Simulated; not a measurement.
# SiCo2Mn, PBE: a self-consistent calculation at fixed positions

Program: an electronic-structure code (development build), plane waves with its own PAW datasets. The cell matches entry 1539797 of the Crystallography Open Database, at 1.012 times its volume per atom.

## Input

Lengths are in Å, energies in eV and positions fractional. Keys for the starting density, mixing and convergence are left out.

```yaml
crystal:
  lattice:
    - [0.0, 2.821552, 2.821552]
    - [2.821552, 0.0, 2.821552]
    - [2.821552, 2.821552, 0.0]
  atoms:
    - { symbol: Si, position: [0.5, 0.5, 0.5] }
    - { symbol: Co, position: [0.25, 0.25, 0.25] }
    - { symbol: Co, position: [0.75, 0.75, 0.75] }
    - { symbol: Mn, position: [0.0, 0.0, 0.0] }
kpoints:
  mp_grid: { grid: [6, 6, 6], shift: [0.0, 0.0, 0.0] }
magnetization:
  spin_polarized: false
scf:
  occupations: { method: fermi_dirac }
  lower_state_search: "off"
hamiltonian:
  pseudopotentials: { kind: paw }
  xc: pbe
basis:
  ecutwfc: 420
```

## Result

- Free energy: -14787.3238 eV per cell, -3696.8309 eV per atom (its zero depends on the PAW datasets)
- Energy extrapolated to zero smearing: -14787.1307 eV per cell
- Valence electrons: 53
- k-points at the start of the run: 16
- Spin: not polarised

Electrons near each atom are the smooth valence density's integral over a sphere (radii in Å: Si 1.40, Co 1.39, Mn 1.40). The spheres may overlap, only waves up to 11 Å⁻¹ are summed, and the values aren't ionic charges.

| Atom | Electrons |
|---|---|
| Si 1 | 3.81 |
| Co 2 | 17.09 |
| Co 3 | 17.09 |
| Mn 4 | 14.95 |

Long-wave Fourier components of the smooth valence density, as its integral over the cell times exp(-iG·r), in electrons:

| h k l | d, Å | Re | Im |
|---|---|---|---|
| 0 0 1 | 3.258 | 9.62 | 0.00 |
| 0 1 0 | 3.258 | 9.62 | 0.00 |
| 1 0 0 | 3.258 | 9.62 | 0.00 |
| 1 1 1 | 3.258 | 9.62 | 0.00 |
| 0 1 1 | 2.822 | -13.6 | 0.00 |
| 1 0 1 | 2.822 | -13.6 | 0.00 |
| 1 1 0 | 2.822 | -13.6 | 0.00 |
| 0 1 -1 | 1.995 | 26.5 | 0.00 |
| 1 0 -1 | 1.995 | 26.5 | 0.00 |
| 1 1 2 | 1.995 | 26.5 | 0.00 |
| 1 2 1 | 1.995 | 26.5 | 0.00 |
| 1 -1 0 | 1.995 | 26.5 | 0.00 |
| 2 1 1 | 1.995 | 26.5 | 0.00 |
| 0 1 2 | 1.702 | 6.35 | 0.00 |

This state isn't known to be the ground state.
